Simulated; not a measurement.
# SiPd3Nd, r2SCAN: a self-consistent calculation at fixed positions

Program: an electronic-structure code (development build), plane waves with its own PAW datasets. The cell is a known structure type with other elements put in, at an estimated volume. It was generated, and needn't be a real material.

## Input

Lengths are in Å, energies in eV and positions fractional. Keys for the starting density, mixing and convergence are left out.

```yaml
crystal:
  lattice:
    - [4.336696, 0.0, 0.0]
    - [0.0, 4.336696, 0.0]
    - [0.0, 0.0, 4.336696]
  atoms:
    - { symbol: Si, position: [0.5, 0.5, 0.5] }
    - { symbol: Pd, position: [0.0, 0.5, 0.5] }
    - { symbol: Pd, position: [0.5, 0.0, 0.5] }
    - { symbol: Pd, position: [0.5, 0.5, 0.0] }
    - { symbol: Nd, position: [0.0, 0.0, 0.0] }
kpoints:
  mp_grid: { grid: [4, 4, 4], shift: [0.5, 0.5, 0.5] }
magnetization:
  spin_polarized: false
scf:
  occupations: { method: fermi_dirac }
  lower_state_search: standard
hamiltonian:
  pseudopotentials: { kind: paw }
  xc: r2scan
basis:
  ecutwfc: 500
```

## Result

- Free energy: -28940.4690 eV per cell, -5788.0938 eV per atom (its zero depends on the PAW datasets)
- Energy extrapolated to zero smearing: -28940.2653 eV per cell
- Valence electrons: 72
- k-points at the start of the run: 32 (the crystal's symmetry wasn't imposed)
- Spin: not polarised

Electrons near each atom are the smooth valence density's integral over a sphere (radii in Å: Si 1.40, Pd 1.40, Nd 1.40). The spheres may overlap, only waves up to 11 Å⁻¹ are summed, and the values aren't ionic charges.

| Atom | Electrons |
|---|---|
| Si 1 | 5.35 |
| Pd 2 | 17.78 |
| Pd 3 | 17.78 |
| Pd 4 | 17.78 |
| Nd 5 | 11.54 |

Long-wave Fourier components of the smooth valence density, as its integral over the cell times exp(-iG·r), in electrons:

| h k l | d, Å | Re | Im |
|---|---|---|---|
| 0 0 1 | 4.337 | -7.38 | 0.00 |
| 0 1 0 | 4.337 | -7.38 | 0.00 |
| 1 0 0 | 4.337 | -7.38 | 0.00 |
| 0 1 1 | 3.067 | -4.03 | 0.00 |
| 0 1 -1 | 3.067 | -4.03 | 0.00 |
| 1 0 1 | 3.067 | -4.03 | 0.00 |
| 1 0 -1 | 3.067 | -4.03 | 0.00 |
| 1 1 0 | 3.067 | -4.03 | 0.00 |
| 1 -1 0 | 3.067 | -4.03 | 0.00 |
| 1 1 1 | 2.504 | 34.1 | 0.00 |
| 1 1 -1 | 2.504 | 34.1 | 0.00 |
| 1 -1 1 | 2.504 | 34.1 | 0.00 |
| 1 -1 -1 | 2.504 | 34.1 | 0.00 |
| 0 0 2 | 2.168 | 28.9 | 0.00 |

This state isn't known to be the ground state.
